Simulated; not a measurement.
# Fe2K2S4, PBE: a self-consistent calculation at fixed positions

Program: an electronic-structure code (development build), plane waves with its own PAW datasets. The cell is strained, with displaced atoms. It was generated, and needn't be a real material.

## Input

Lengths are in Å, energies in eV and positions fractional. Keys for the starting density, mixing and convergence are left out.

```yaml
crystal:
  lattice:
    - [3.457381, 5.71606, -0.084475]
    - [3.651921, -5.838123, 0.149476]
    - [2.110085, 0.066344, -5.11792]
  atoms:
    - { symbol: Fe, position: [0.021472, 0.025846, 0.682] }
    - { symbol: Fe, position: [0.98729, 0.016288, 0.252256] }
    - { symbol: K, position: [0.355346, 0.624584, 0.752079] }
    - { symbol: K, position: [0.661678, 0.347545, 0.25399] }
    - { symbol: S, position: [0.325074, 0.071651, 0.865074] }
    - { symbol: S, position: [0.920039, 0.670432, 0.640131] }
    - { symbol: S, position: [0.706865, 0.905566, 0.133645] }
    - { symbol: S, position: [0.086741, 0.283378, 0.384691] }
kpoints:
  mp_grid: { grid: [3, 3, 4], shift: [0.5, 0.0, 0.5] }
magnetization:
  spin_polarized: false
scf:
  occupations: { method: fermi_dirac }
  lower_state_search: "off"
hamiltonian:
  pseudopotentials: { kind: paw }
  xc: pbe
basis:
  ecutwfc: 420
```

## Result

- Free energy: -15648.1971 eV per cell, -1956.0246 eV per atom (its zero depends on the PAW datasets)
- Energy extrapolated to zero smearing: -15648.0780 eV per cell
- Valence electrons: 74
- k-points at the start of the run: 18
- Spin: not polarised

Electrons near each atom are the smooth valence density's integral over a sphere (radii in Å: Fe 1.40, K 1.40, S 1.32). The spheres may overlap, only waves up to 11 Å⁻¹ are summed, and the values aren't ionic charges.

| Atom | Electrons |
|---|---|
| Fe 1 | 15.95 |
| Fe 2 | 16.27 |
| K 3 | 7.81 |
| K 4 | 7.81 |
| S 5 | 5.15 |
| S 6 | 5.18 |
| S 7 | 5.43 |
| S 8 | 5.75 |

Long-wave Fourier components of the smooth valence density, as its integral over the cell times exp(-iG·r), in electrons:

| h k l | d, Å | Re | Im |
|---|---|---|---|
| 0 1 0 | 5.843 | 24.2 | -4.44 |
| 1 -1 0 | 5.771 | 27.8 | 2.84 |
| 1 0 0 | 5.613 | 24.9 | -0.15 |
| 0 0 1 | 5.134 | -6.37 | -0.61 |
| 1 0 1 | 4.649 | 3.62 | -0.97 |
| 0 1 1 | 4.637 | -10.9 | -0.84 |
| 1 -1 1 | 3.914 | -4.69 | -1.29 |
| 1 -1 -1 | 3.762 | -6.42 | 0.67 |
| 1 1 1 | 3.413 | -3.00 | -0.11 |
| 1 -2 0 | 3.392 | 31.1 | 4.58 |
| 0 1 -1 | 3.372 | 9.65 | 4.32 |
| 1 1 0 | 3.296 | 25.0 | -3.85 |
| 1 0 -1 | 3.277 | -23.5 | 2.67 |
| 2 -1 0 | 3.257 | 31.3 | 0.87 |

This state isn't known to be the ground state.
